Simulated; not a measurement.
# S6Tl6B2, r2SCAN: a self-consistent calculation at fixed positions

Program: an electronic-structure code (development build), plane waves with its own PAW datasets. The cell is a known structure type with other elements put in, at an estimated volume. It was generated, and needn't be a real material.

## Input

Lengths are in Å, energies in eV and positions fractional. Keys for the starting density, mixing and convergence are left out.

```yaml
crystal:
  lattice:
    - [5.413986, 0.0, 0.0]
    - [0.0, 9.856831, 0.0]
    - [-0.883338, 0.0, 6.629102]
  atoms:
    - { symbol: S, position: [0.6911, 0.25, 0.4512] }
    - { symbol: S, position: [0.3089, 0.75, 0.5488] }
    - { symbol: S, position: [0.2496, 0.0821, 0.1689] }
    - { symbol: S, position: [0.7504, 0.5821, 0.8311] }
    - { symbol: S, position: [0.7504, 0.9179, 0.8311] }
    - { symbol: S, position: [0.2496, 0.4179, 0.1689] }
    - { symbol: Tl, position: [0.7322, 0.5582, 0.3327] }
    - { symbol: Tl, position: [0.2678, 0.0582, 0.6673] }
    - { symbol: Tl, position: [0.2678, 0.4418, 0.6673] }
    - { symbol: Tl, position: [0.7322, 0.9418, 0.3327] }
    - { symbol: Tl, position: [0.8088, 0.25, 0.981] }
    - { symbol: Tl, position: [0.1912, 0.75, 0.019] }
    - { symbol: B, position: [0.399, 0.25, 0.254] }
    - { symbol: B, position: [0.601, 0.75, 0.746] }
kpoints:
  mp_grid: { grid: [4, 2, 3], shift: [0.5, 0.0, 0.5] }
magnetization:
  spin_polarized: false
scf:
  occupations: { method: fermi_dirac }
  lower_state_search: "off"
hamiltonian:
  pseudopotentials: { kind: paw }
  xc: r2scan
basis:
  ecutwfc: 500
```

## Result

- Free energy: -74506.2942 eV per cell, -5321.8782 eV per atom (its zero depends on the PAW datasets)
- Energy extrapolated to zero smearing: -74506.2940 eV per cell
- Valence electrons: 120
- k-points at the start of the run: 12
- Spin: not polarised

Electrons near each atom are the smooth valence density's integral over a sphere (radii in Å: S 1.32, Tl 1.40, B 1.15). The spheres may overlap, only waves up to 11 Å⁻¹ are summed, and the values aren't ionic charges.

| Atom | Electrons |
|---|---|
| S 1 | 5.35 |
| S 2 | 5.35 |
| S 3 | 5.39 |
| S 4 | 5.39 |
| S 5 | 5.39 |
| S 6 | 5.39 |
| Tl 7 | 11.15 |
| Tl 8 | 11.15 |
| Tl 9 | 11.15 |
| Tl 10 | 11.15 |
| Tl 11 | 11.15 |
| Tl 12 | 11.15 |
| B 13 | 2.96 |
| B 14 | 2.96 |

Long-wave Fourier components of the smooth valence density, as the integral over the cell of the density times exp(-iG·r), in electrons:

| h k l | d, Å | Re | Im |
|---|---|---|---|
| 0 0 1 | 6.629 | 0.04 | 0.00 |
| 0 1 1 | 5.501 | -0.20 | 0.00 |
| 0 1 -1 | 5.501 | 0.20 | 0.00 |
| 1 0 0 | 5.367 | -4.14 | 0.00 |
| 0 2 0 | 4.928 | 5.75 | 0.00 |
| 1 1 0 | 4.713 | 1.36 | 0.00 |
| 1 -1 0 | 4.713 | -1.36 | 0.00 |
| 1 0 -1 | 4.470 | -3.98 | 0.00 |
| 1 1 -1 | 4.071 | 8.91 | 0.00 |
| 1 -1 -1 | 4.071 | -8.91 | 0.00 |
| 0 2 1 | 3.955 | -19.2 | 0.00 |
| 0 2 -1 | 3.955 | -19.2 | 0.00 |
| 1 0 1 | 3.925 | 25.7 | 0.00 |
| 1 1 1 | 3.647 | 14.4 | 0.00 |

This state isn't known to be the ground state.
